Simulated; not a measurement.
# O8Ni4, PBE +U: a self-consistent calculation at fixed positions

Program: an electronic-structure code (development build), plane waves with its own PAW datasets. The cell is a slab in vacuum. It was generated, and needn't be a real material.

## Input

Lengths are in Å, energies in eV and positions fractional. Keys for the starting density, mixing and convergence are left out.

```yaml
crystal:
  lattice:
    - [2.891495, 0.0, 0.0]
    - [-0.001578, -7.770359, 0.0]
    - [0.0, 0.0, 19.120495]
  atoms:
    - { symbol: O, position: [0.069492, 0.38663, 0.083688] }
    - { symbol: O, position: [0.55134, 0.405528, 0.191921] }
    - { symbol: O, position: [0.615273, 0.873746, 0.014716] }
    - { symbol: O, position: [0.093133, 0.942084, 0.151112] }
    - { symbol: O, position: [0.606633, 0.623017, 0.101722] }
    - { symbol: O, position: [0.03145, 0.621033, 0.234985] }
    - { symbol: O, position: [0.583719, 0.148538, 0.102218] }
    - { symbol: O, position: [0.093838, 0.160747, 0.251163] }
    - { symbol: Ni, position: [0.095396, 0.973056, 0.073672] }
    - { symbol: Ni, position: [0.583751, 0.038211, 0.196674] }
    - { symbol: Ni, position: [0.63292, 0.502813, 0.021764] }
    - { symbol: Ni, position: [0.012905, 0.512912, 0.14063] }
kpoints:
  mp_grid: { grid: [6, 3, 1], shift: [0.5, 0.0, 0.0] }
magnetization:
  spin_polarized: false
scf:
  occupations: { method: methfessel_paxton, width: 0.0517 }
  lower_state_search: "off"
hamiltonian:
  pseudopotentials: { kind: paw }
  xc: pbe
  hubbard:
    projectors: all-electron-ortho-atomic
    sites: [{ species: Ni, l: d, u_eff: 1.46 }]
basis:
  ecutwfc: 420
```

## Result

- Free energy: -27868.8365 eV per cell, -2322.4030 eV per atom (its zero depends on the PAW datasets)
- Energy extrapolated to zero smearing: -27868.8366 eV per cell
- Valence electrons: 120
- k-points at the start of the run: 9
- Spin: not polarised

Electrons near each atom are the smooth valence density's integral over a sphere (radii in Å: O 0.95, Ni 1.38). The spheres may overlap, only waves up to 11 Å⁻¹ are summed, and the values aren't ionic charges.

| Atom | Electrons |
|---|---|
| O 1 | 5.90 |
| O 2 | 5.37 |
| O 3 | 5.41 |
| O 4 | 5.99 |
| O 5 | 5.76 |
| O 6 | 5.21 |
| O 7 | 5.43 |
| O 8 | 5.33 |
| Ni 9 | 19.17 |
| Ni 10 | 18.20 |
| Ni 11 | 17.72 |
| Ni 12 | 20.62 |

Eigenvalues of the Hubbard occupation matrices (for one spin):

- Ni 9 3d: 0.58 0.65 0.95 0.96 0.99
- Ni 10 3d: 0.57 0.65 0.97 0.97 0.98
- Ni 11 3d: 0.57 0.82 0.97 0.98 0.99
- Ni 12 3d: 0.58 0.64 0.92 0.95 0.98

Long-wave Fourier components of the smooth valence density, as its integral over the cell times exp(-iG·r), in electrons:

| h k l | d, Å | Re | Im |
|---|---|---|---|
| 0 0 1 | 19.120 | 77.4 | -74.0 |
| 0 0 2 | 9.560 | 4.29 | -73.9 |
| 0 1 0 | 7.770 | -2.10 | -1.78 |
| 0 1 1 | 7.199 | -11.9 | -0.84 |
| 0 1 -1 | 7.199 | -0.67 | 7.43 |
| 0 0 3 | 6.373 | -20.5 | -27.7 |
| 0 1 2 | 6.030 | -12.3 | 9.68 |
| 0 1 -2 | 6.030 | -9.72 | 9.25 |
| 0 1 3 | 4.928 | -1.42 | 12.5 |
| 0 1 -3 | 4.928 | -12.0 | 0.44 |
| 0 0 4 | 4.780 | -1.82 | -4.25 |
| 0 1 4 | 4.071 | 4.95 | 2.39 |
| 0 1 -4 | 4.071 | -3.07 | -1.73 |
| 0 2 0 | 3.885 | 59.4 | -6.20 |

This state isn't known to be the ground state.
